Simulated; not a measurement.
# Ag2S4Ni2, PBE: a self-consistent calculation at fixed positions

Program: an electronic-structure code (development build), plane waves with its own PAW datasets. The cell is a known structure type with other elements put in, then strained and with its atoms displaced. It was generated, and needn't be a real material.

## Input

Lengths are in Å, energies in eV and positions fractional. Keys for the starting density, mixing and convergence are left out.

```yaml
crystal:
  lattice:
    - [-0.046957, 5.677322, -0.021127]
    - [5.757018, -0.046957, 0.004694]
    - [2.850759, 2.834405, -5.148101]
  atoms:
    - { symbol: Ag, position: [0.994917, 0.988569, 0.006031] }
    - { symbol: Ag, position: [0.740064, 0.259345, 0.500338] }
    - { symbol: S, position: [0.365601, 0.422069, 0.741846] }
    - { symbol: S, position: [0.586993, 0.121348, 0.264762] }
    - { symbol: S, position: [0.852981, 0.801542, 0.771468] }
    - { symbol: S, position: [0.135838, 0.61662, 0.253657] }
    - { symbol: Ni, position: [0.511214, 0.494655, 0.001031] }
    - { symbol: Ni, position: [0.223259, 0.749143, 0.503729] }
kpoints:
  mp_grid: { grid: [4, 4, 4], shift: [0.0, 0.5, 0.5] }
magnetization:
  spin_polarized: false
scf:
  occupations: { method: fermi_dirac }
  lower_state_search: "off"
hamiltonian:
  pseudopotentials: { kind: paw }
  xc: pbe
basis:
  ecutwfc: 420
```

## Result

- Free energy: -30469.3540 eV per cell, -3808.6692 eV per atom (its zero depends on the PAW datasets)
- Energy extrapolated to zero smearing: -30469.2226 eV per cell
- Valence electrons: 98
- k-points at the start of the run: 32
- Spin: not polarised

Electrons near each atom are the smooth valence density's integral over a sphere (radii in Å: Ag 1.40, S 1.32, Ni 1.38). The spheres may overlap, only waves up to 11 Å⁻¹ are summed, and the values aren't ionic charges.

| Atom | Electrons |
|---|---|
| Ag 1 | 18.01 |
| Ag 2 | 18.07 |
| S 3 | 5.26 |
| S 4 | 5.30 |
| S 5 | 5.45 |
| S 6 | 5.34 |
| Ni 7 | 17.76 |
| Ni 8 | 17.65 |

Long-wave Fourier components of the smooth valence density, as its integral over the cell times exp(-iG·r), in electrons:

| h k l | d, Å | Re | Im |
|---|---|---|---|
| 0 0 1 | 5.140 | -0.15 | -0.35 |
| 0 1 0 | 5.026 | -3.57 | 2.56 |
| 0 1 1 | 5.019 | -1.18 | -1.33 |
| 1 0 1 | 4.985 | -1.59 | 1.95 |
| 1 0 0 | 4.954 | 0.66 | 1.12 |
| 1 -1 0 | 4.075 | -0.11 | -6.70 |
| 1 1 1 | 4.009 | 0.56 | -2.49 |
| 1 -1 1 | 3.204 | 54.0 | 11.8 |
| 1 -1 -1 | 3.183 | 54.5 | -8.22 |
| 1 1 2 | 3.168 | 54.3 | -9.66 |
| 1 1 0 | 3.155 | 51.8 | 13.8 |
| 0 1 -1 | 2.946 | 1.44 | 1.77 |
| 1 0 2 | 2.943 | -0.24 | 0.48 |
| 0 1 2 | 2.942 | -0.15 | 0.19 |

This state isn't known to be the ground state.
